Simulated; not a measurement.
# Ca4ONa2, r2SCAN: a self-consistent calculation at fixed positions

Program: an electronic-structure code (development build), plane waves with its own PAW datasets. The cell is a known structure type with other elements put in, at an estimated volume. It was generated, and needn't be a real material.

## Input

Lengths are in Å, energies in eV and positions fractional. Keys for the starting density, mixing and convergence are left out.

```yaml
crystal:
  lattice:
    - [0.0, 4.509827, 0.0]
    - [4.509827, 0.0, 0.0]
    - [2.254914, 2.254914, -7.878939]
  atoms:
    - { symbol: Ca, position: [0.5, 0.0, 0.0] }
    - { symbol: Ca, position: [0.0, 0.5, 0.0] }
    - { symbol: Ca, position: [0.3332, 0.3332, 0.3336] }
    - { symbol: Ca, position: [0.6668, 0.6668, 0.6664] }
    - { symbol: O, position: [0.5, 0.5, 0.0] }
    - { symbol: Na, position: [0.1387, 0.1387, 0.7226] }
    - { symbol: Na, position: [0.8613, 0.8613, 0.2774] }
kpoints:
  mp_grid: { grid: [4, 4, 3], shift: [0.5, 0.5, 0.0] }
magnetization:
  spin_polarized: false
scf:
  occupations: { method: fermi_dirac, width: 0.0247 }
  lower_state_search: "off"
hamiltonian:
  pseudopotentials: { kind: paw }
  xc: r2scan
total_charge: 1
basis:
  ecutwfc: 500
```

## Result

- Free energy: -10840.3484 eV per cell, -1548.6212 eV per atom (its zero depends on the PAW datasets)
- Energy extrapolated to zero smearing: -10840.3406 eV per cell
- Valence electrons: 63
- k-points at the start of the run: 16
- Spin: not polarised

Electrons near each atom are the smooth valence density's integral over a sphere (radii in Å: Ca 1.40, O 0.95, Na 1.40). The spheres may overlap, only waves up to 11 Å⁻¹ are summed, and the values aren't ionic charges.

| Atom | Electrons |
|---|---|
| Ca 1 | 8.65 |
| Ca 2 | 8.65 |
| Ca 3 | 8.34 |
| Ca 4 | 8.34 |
| O 5 | 5.71 |
| Na 6 | 8.47 |
| Na 7 | 8.47 |

Long-wave Fourier components of the smooth valence density, as its integral over the cell times exp(-iG·r), in electrons:

| h k l | d, Å | Re | Im |
|---|---|---|---|
| 0 0 1 | 7.879 | 11.8 | 0.00 |
| 0 1 0 | 4.336 | -2.63 | 0.00 |
| 0 1 1 | 4.336 | -2.63 | 0.00 |
| 1 0 0 | 4.336 | -2.63 | 0.00 |
| 1 0 1 | 4.336 | -2.63 | 0.00 |
| 0 0 2 | 3.939 | -1.62 | 0.00 |
| 0 1 2 | 3.422 | -4.70 | 0.00 |
| 0 1 -1 | 3.422 | -4.70 | 0.00 |
| 1 0 2 | 3.422 | -4.70 | 0.00 |
| 1 0 -1 | 3.422 | -4.70 | 0.00 |
| 1 1 1 | 3.189 | 18.1 | 0.00 |
| 1 -1 0 | 3.189 | 18.1 | 0.00 |
| 1 1 2 | 2.956 | -14.0 | 0.00 |
| 1 1 0 | 2.956 | -14.0 | 0.00 |

This state isn't known to be the ground state.
